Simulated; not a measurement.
# Cd3ZnRu, HSE06: a self-consistent calculation at fixed positions

Program: an electronic-structure code (development build), plane waves with its own PAW datasets. The cell is a known structure type with other elements put in, at an estimated volume. It was generated, and needn't be a real material.

## Input

Lengths are in Å, energies in eV and positions fractional. Keys for the starting density, mixing and convergence are left out.

```yaml
crystal:
  lattice:
    - [4.588761, 0.0, 0.0]
    - [0.0, 4.588761, 0.0]
    - [0.0, 0.0, 4.588761]
  atoms:
    - { symbol: Cd, position: [0.0, 0.5, 0.5] }
    - { symbol: Cd, position: [0.5, 0.0, 0.5] }
    - { symbol: Cd, position: [0.5, 0.5, 0.0] }
    - { symbol: Zn, position: [0.0, 0.0, 0.0] }
    - { symbol: Ru, position: [0.5, 0.5, 0.5] }
kpoints:
  mp_grid: { grid: [2, 2, 2], shift: [0, 0, 0] }
magnetization:
  spin_polarized: false
scf:
  occupations: { method: cold, width: 0.012 }
hamiltonian:
  pseudopotentials: { kind: paw }
  xc: hse06
basis:
  ecutwfc: 420
```

## Result

The hybrid ran on the mesh above. Its free energy and density were then corrected to a 4×4×4 mesh, by adding the change that a PBE run showed between the two meshes.

- Free energy: -33966.7562 eV per cell, -6793.3512 eV per atom (its zero depends on the PAW datasets)
- Valence electrons: 88
- k-points at the start of the run: 4
- Spin: not polarised

Electrons near each atom are the smooth valence density's integral over a sphere (radii in Å: Cd 1.40, Zn 1.40, Ru 1.40). The spheres may overlap, only waves up to 11 Å⁻¹ are summed, and the values aren't ionic charges.

| Atom | Electrons |
|---|---|
| Cd 1 | 19.25 |
| Cd 2 | 19.25 |
| Cd 3 | 19.25 |
| Zn 4 | 10.87 |
| Ru 5 | 16.32 |

Long-wave Fourier components of the smooth valence density, as its integral over the cell times exp(-iG·r), in electrons:

| h k l | d, Å | Re | Im |
|---|---|---|---|
| 0 0 1 | 4.589 | -19.4 | 0.00 |
| 0 1 0 | 4.589 | -19.4 | 0.00 |
| 1 0 0 | 4.589 | -19.4 | 0.00 |
| 0 1 1 | 3.245 | 5.10 | 0.00 |
| 0 1 -1 | 3.245 | 5.10 | 0.00 |
| 1 0 1 | 3.245 | 5.10 | 0.00 |
| 1 0 -1 | 3.245 | 5.10 | 0.00 |
| 1 1 0 | 3.245 | 5.10 | 0.00 |
| 1 -1 0 | 3.245 | 5.10 | 0.00 |
| 1 1 1 | 2.649 | 36.1 | 0.00 |
| 1 1 -1 | 2.649 | 36.1 | 0.00 |
| 1 -1 1 | 2.649 | 36.1 | 0.00 |
| 1 -1 -1 | 2.649 | 36.1 | 0.00 |
| 0 0 2 | 2.294 | 46.6 | 0.00 |

This state isn't known to be the ground state.
